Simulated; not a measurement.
# ThB6, r2SCAN: a self-consistent calculation at fixed positions

Program: an electronic-structure code (development build), plane waves with its own PAW datasets. The cell is disordered. It was generated, and needn't be a real material.

## Input

Lengths are in Å, energies in eV and positions fractional. Keys for the starting density, mixing and convergence are left out.

```yaml
crystal:
  lattice:
    - [4.106117, -0.753682, 0.242522]
    - [0.328322, 3.771489, -0.676899]
    - [-0.074813, 0.242611, 5.028826]
  atoms:
    - { symbol: Th, position: [0.609018, 0.066004, 0.697329] }
    - { symbol: B, position: [0.874375, 0.757396, 0.062102] }
    - { symbol: B, position: [0.155763, 0.424674, 0.520557] }
    - { symbol: B, position: [0.766769, 0.518603, 0.353711] }
    - { symbol: B, position: [0.287195, 0.738328, 0.263961] }
    - { symbol: B, position: [0.229821, 0.556091, 0.893553] }
    - { symbol: B, position: [0.032954, 0.238534, 0.121552] }
kpoints:
  mp_grid: { grid: [4, 5, 4], shift: [0.0, 0.0, 0.0] }
magnetization:
  spin_polarized: false
scf:
  occupations: { method: fermi_dirac }
  lower_state_search: "off"
hamiltonian:
  pseudopotentials: { kind: paw }
  xc: r2scan
basis:
  ecutwfc: 500
```

## Result

- Free energy: -14179.9383 eV per cell, -2025.7055 eV per atom (its zero depends on the PAW datasets)
- Energy extrapolated to zero smearing: -14179.9039 eV per cell
- Valence electrons: 30
- k-points at the start of the run: 42
- Spin: not polarised

Electrons near each atom are the smooth valence density's integral over a sphere (radii in Å: Th 1.40, B 1.15). The spheres may overlap, only waves up to 11 Å⁻¹ are summed, and the values aren't ionic charges.

| Atom | Electrons |
|---|---|
| Th 1 | 8.66 |
| B 2 | 2.93 |
| B 3 | 2.82 |
| B 4 | 2.91 |
| B 5 | 2.68 |
| B 6 | 3.02 |
| B 7 | 2.84 |

Long-wave Fourier components of the smooth valence density, as its integral over the cell times exp(-iG·r), in electrons:

| h k l | d, Å | Re | Im |
|---|---|---|---|
| 0 0 1 | 4.992 | -0.86 | 2.57 |
| 1 0 0 | 4.159 | -0.54 | 1.55 |
| 0 1 0 | 3.794 | 0.08 | -0.42 |
| 1 0 1 | 3.229 | 0.95 | -5.03 |
| 0 1 -1 | 3.224 | -2.59 | -2.09 |
| 1 0 -1 | 3.162 | 3.81 | 3.20 |
| 1 -1 0 | 2.953 | -4.15 | 2.91 |
| 0 1 1 | 2.851 | 2.11 | 4.38 |
| 1 -1 1 | 2.679 | 0.10 | -2.23 |
| 1 1 0 | 2.674 | -2.13 | 2.66 |
| 0 0 2 | 2.496 | -1.07 | -1.24 |
| 1 1 -1 | 2.435 | 4.35 | 1.59 |
| 1 -1 -1 | 2.423 | 2.76 | 2.11 |
| 1 1 1 | 2.286 | -2.48 | -0.81 |

This state isn't known to be the ground state.
